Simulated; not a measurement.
# Bi2YIN4, a composed functional: a self-consistent calculation at fixed positions

Program: an electronic-structure code (development build), plane waves with its own PAW datasets. The cell is a known structure type with other elements put in, at an estimated volume. It was generated, and needn't be a real material.

## Input

Lengths are in Å, energies in eV and positions fractional. Keys for the starting density, mixing and convergence are left out.

```yaml
crystal:
  lattice:
    - [3.881067, 0.0, 0.0]
    - [0.0, 3.881067, 0.0]
    - [0.0, 0.0, 9.511238]
  atoms:
    - { symbol: Bi, position: [0.5, 0.5, 0.7414] }
    - { symbol: Bi, position: [0.5, 0.5, 0.2586] }
    - { symbol: "Y", position: [0.0, 0.0, 0.0] }
    - { symbol: I, position: [0.0, 0.0, 0.5] }
    - { symbol: "N", position: [0.5, 0.0, 0.858] }
    - { symbol: "N", position: [0.0, 0.5, 0.858] }
    - { symbol: "N", position: [0.5, 0.0, 0.142] }
    - { symbol: "N", position: [0.0, 0.5, 0.142] }
kpoints:
  mp_grid: { grid: [4, 4, 1], shift: [0, 0, 0] }
magnetization:
  spin_polarized: false
scf:
  occupations: { method: fermi_dirac, width: 0.0432 }
hamiltonian:
  pseudopotentials: { kind: paw }
  xc: { exchange: pbesol, correlation: pbesol, exx: { coeff: 0.143 } }
basis:
  ecutwfc: 420
```

## Result

The hybrid ran on the mesh above. Its free energy and density were then corrected to a 5×5×2 mesh, by adding the change that a PBEsol run showed between the two meshes.

- Free energy: -37299.7244 eV per cell, -4662.4655 eV per atom (its zero depends on the PAW datasets)
- Valence electrons: 78
- k-points at the start of the run: 6
- Spin: not polarised

Electrons near each atom are the smooth valence density's integral over a sphere (radii in Å: Bi 1.40, Y 1.40, I 1.40, N 1.02). The spheres may overlap, only waves up to 11 Å⁻¹ are summed, and the values aren't ionic charges.

| Atom | Electrons |
|---|---|
| Bi 1 | 12.86 |
| Bi 2 | 12.86 |
| Y 3 | 9.15 |
| I 4 | 15.10 |
| N 5 | 4.72 |
| N 6 | 4.72 |
| N 7 | 4.72 |
| N 8 | 4.72 |

Long-wave Fourier components of the smooth valence density, as its integral over the cell times exp(-iG·r), in electrons:

| h k l | d, Å | Re | Im |
|---|---|---|---|
| 0 0 1 | 9.511 | 4.64 | 0.00 |
| 0 0 2 | 4.756 | -4.41 | 0.00 |
| 0 1 0 | 3.881 | -0.53 | 0.00 |
| 1 0 0 | 3.881 | -0.53 | 0.00 |
| 0 1 1 | 3.593 | -4.19 | 0.00 |
| 0 1 -1 | 3.593 | -4.19 | 0.00 |
| 1 0 1 | 3.593 | -4.19 | 0.00 |
| 1 0 -1 | 3.593 | -4.19 | 0.00 |
| 0 0 3 | 3.170 | -15.0 | 0.00 |
| 0 1 2 | 3.007 | 31.0 | 0.00 |
| 0 1 -2 | 3.007 | 31.0 | 0.00 |
| 1 0 2 | 3.007 | 31.0 | 0.00 |
| 1 0 -2 | 3.007 | 31.0 | 0.00 |
| 1 1 0 | 2.744 | 15.7 | 0.00 |

This state isn't known to be the ground state.
